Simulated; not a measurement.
# CsO6B3H3, a composed functional: a self-consistent calculation at fixed positions

Program: an electronic-structure code (development build), plane waves with its own PAW datasets. The cell is a known structure type with other elements put in, at an estimated volume. It was generated, and needn't be a real material.

## Input

Lengths are in Å, energies in eV and positions fractional. Keys for the starting density, mixing and convergence are left out.

```yaml
crystal:
  lattice:
    - [5.553385, 3.206247, 1.420456]
    - [-5.553385, 3.206247, 1.420456]
    - [0.0, -6.412494, 1.420456]
  atoms:
    - { symbol: Cs, position: [0.7992, 0.7993, 0.7992] }
    - { symbol: O, position: [0.21141, 0.21139, 0.4659] }
    - { symbol: O, position: [0.4659, 0.21141, 0.21139] }
    - { symbol: O, position: [0.21139, 0.4659, 0.21141] }
    - { symbol: O, position: [0.9155, 0.5133, 0.9155] }
    - { symbol: O, position: [0.9155, 0.9155, 0.5133] }
    - { symbol: O, position: [0.5133, 0.9155, 0.9155] }
    - { symbol: B, position: [0.18558, 0.64424, 0.18558] }
    - { symbol: B, position: [0.18558, 0.18558, 0.64424] }
    - { symbol: B, position: [0.64424, 0.18558, 0.18558] }
    - { symbol: H, position: [0.414154, 0.931407, 0.414154] }
    - { symbol: H, position: [0.414154, 0.414154, 0.931407] }
    - { symbol: H, position: [0.931407, 0.414154, 0.414154] }
kpoints:
  mp_grid: { grid: [5, 5, 5], shift: [0.5, 0.5, 0.5] }
magnetization:
  spin_polarized: false
scf:
  occupations: { method: fermi_dirac }
  lower_state_search: "off"
hamiltonian:
  pseudopotentials: { kind: paw }
  xc: { exchange: r2scan, correlation: pbe }
basis:
  ecutwfc: 500
```

## Result

- Free energy: -9605.9152 eV per cell, -738.9166 eV per atom (its zero depends on the PAW datasets)
- Energy extrapolated to zero smearing: -9605.7980 eV per cell
- Valence electrons: 57
- k-points at the start of the run: 63
- Spin: not polarised

Electrons near each atom are the smooth valence density's integral over a sphere (radii in Å: Cs 1.40, O 0.95, B 1.15, H 0.66). The spheres may overlap, only waves up to 11 Å⁻¹ are summed, and the values aren't ionic charges.

| Atom | Electrons |
|---|---|
| Cs 1 | 6.64 |
| O 2 | 5.74 |
| O 3 | 5.74 |
| O 4 | 5.74 |
| O 5 | 5.74 |
| O 6 | 5.74 |
| O 7 | 5.74 |
| B 8 | 5.20 |
| B 9 | 5.20 |
| B 10 | 5.20 |
| H 11 | 0.78 |
| H 12 | 0.78 |
| H 13 | 0.78 |

Long-wave Fourier components of the smooth valence density, as its integral over the cell times exp(-iG·r), in electrons:

| h k l | d, Å | Re | Im |
|---|---|---|---|
| 1 -1 0 | 5.553 | 5.09 | 0.00 |
| 0 1 -1 | 5.553 | 5.09 | 0.00 |
| 1 0 -1 | 5.553 | 5.09 | 0.00 |
| 0 1 0 | 3.896 | 2.13 | -3.34 |
| 1 0 0 | 3.896 | 2.12 | -3.34 |
| 0 0 1 | 3.896 | 2.12 | -3.34 |
| 1 -2 1 | 3.206 | -9.77 | -0.76 |
| 2 -1 -1 | 3.206 | -9.77 | 0.77 |
| 1 1 -2 | 3.206 | -9.77 | -0.77 |
| 1 -1 1 | 3.189 | -14.6 | 3.47 |
| 1 -1 -1 | 3.189 | -14.6 | -3.47 |
| 1 1 -1 | 3.189 | -14.6 | 3.47 |
| 2 -2 0 | 2.777 | 10.1 | 0.00 |
| 0 2 -2 | 2.777 | 10.1 | -0.01 |

This state isn't known to be the ground state.
